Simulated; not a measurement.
# S4Tl3, r2SCAN: a self-consistent calculation at fixed positions

Program: an electronic-structure code (development build), plane waves with its own PAW datasets. The cell is a crystal's, with a point defect. It was generated, and needn't be a real material.

## Input

Lengths are in Å, energies in eV and positions fractional. Keys for the starting density, mixing and convergence are left out.

```yaml
crystal:
  lattice:
    - [-3.733332, 3.69832, 3.764411]
    - [3.691602, -3.610816, 3.635177]
    - [3.847094, 3.724578, -3.676907]
  atoms:
    - { symbol: S, position: [0.34901, 0.34777, 0.31798] }
    - { symbol: S, position: [0.671019, 0.001748, 0.983289] }
    - { symbol: S, position: [0.01466, 0.979327, 0.684471] }
    - { symbol: S, position: [0.960863, 0.647569, 0.950786] }
    - { symbol: Tl, position: [0.997693, 0.48535, 0.495829] }
    - { symbol: Tl, position: [0.548825, 0.099071, 0.471306] }
    - { symbol: Tl, position: [0.534559, 0.557493, 0.063821] }
kpoints:
  mp_grid: { grid: [4, 4, 4], shift: [0.5, 0.0, 0.5] }
magnetization:
  spin_polarized: false
scf:
  occupations: { method: fermi_dirac }
  lower_state_search: "off"
hamiltonian:
  pseudopotentials: { kind: paw }
  xc: r2scan
total_charge: 1
basis:
  ecutwfc: 500
```

## Result

- Free energy: -38000.2391 eV per cell, -5428.6056 eV per atom (its zero depends on the PAW datasets)
- Energy extrapolated to zero smearing: -38000.1165 eV per cell
- Valence electrons: 62
- k-points at the start of the run: 32
- Spin: not polarised

Electrons near each atom are the smooth valence density's integral over a sphere (radii in Å: S 1.32, Tl 1.40). The spheres may overlap, only waves up to 11 Å⁻¹ are summed, and the values aren't ionic charges.

| Atom | Electrons |
|---|---|
| S 1 | 4.98 |
| S 2 | 4.83 |
| S 3 | 4.80 |
| S 4 | 4.84 |
| Tl 5 | 11.07 |
| Tl 6 | 11.11 |
| Tl 7 | 11.04 |

Long-wave Fourier components of the smooth valence density, as its integral over the cell times exp(-iG·r), in electrons:

| h k l | d, Å | Re | Im |
|---|---|---|---|
| 0 0 1 | 5.370 | -5.67 | -4.20 |
| 1 0 -1 | 5.310 | -6.05 | -7.50 |
| 1 0 0 | 5.302 | -5.35 | 6.47 |
| 0 1 0 | 5.248 | -7.60 | -2.81 |
| 1 -1 0 | 5.208 | -4.68 | -2.14 |
| 0 1 -1 | 5.177 | -0.75 | 6.09 |
| 1 -1 -1 | 3.768 | 16.7 | 5.59 |
| 1 -1 1 | 3.709 | 19.3 | 0.98 |
| 1 1 -1 | 3.699 | 13.2 | -7.72 |
| 0 1 1 | 3.091 | -6.75 | 15.0 |
| 1 0 -2 | 3.090 | -4.96 | 6.48 |
| 1 0 1 | 3.085 | -7.30 | 11.2 |
| 1 1 0 | 3.059 | -6.82 | 7.45 |
| 2 -1 -1 | 3.052 | -8.49 | -8.45 |

This state isn't known to be the ground state.
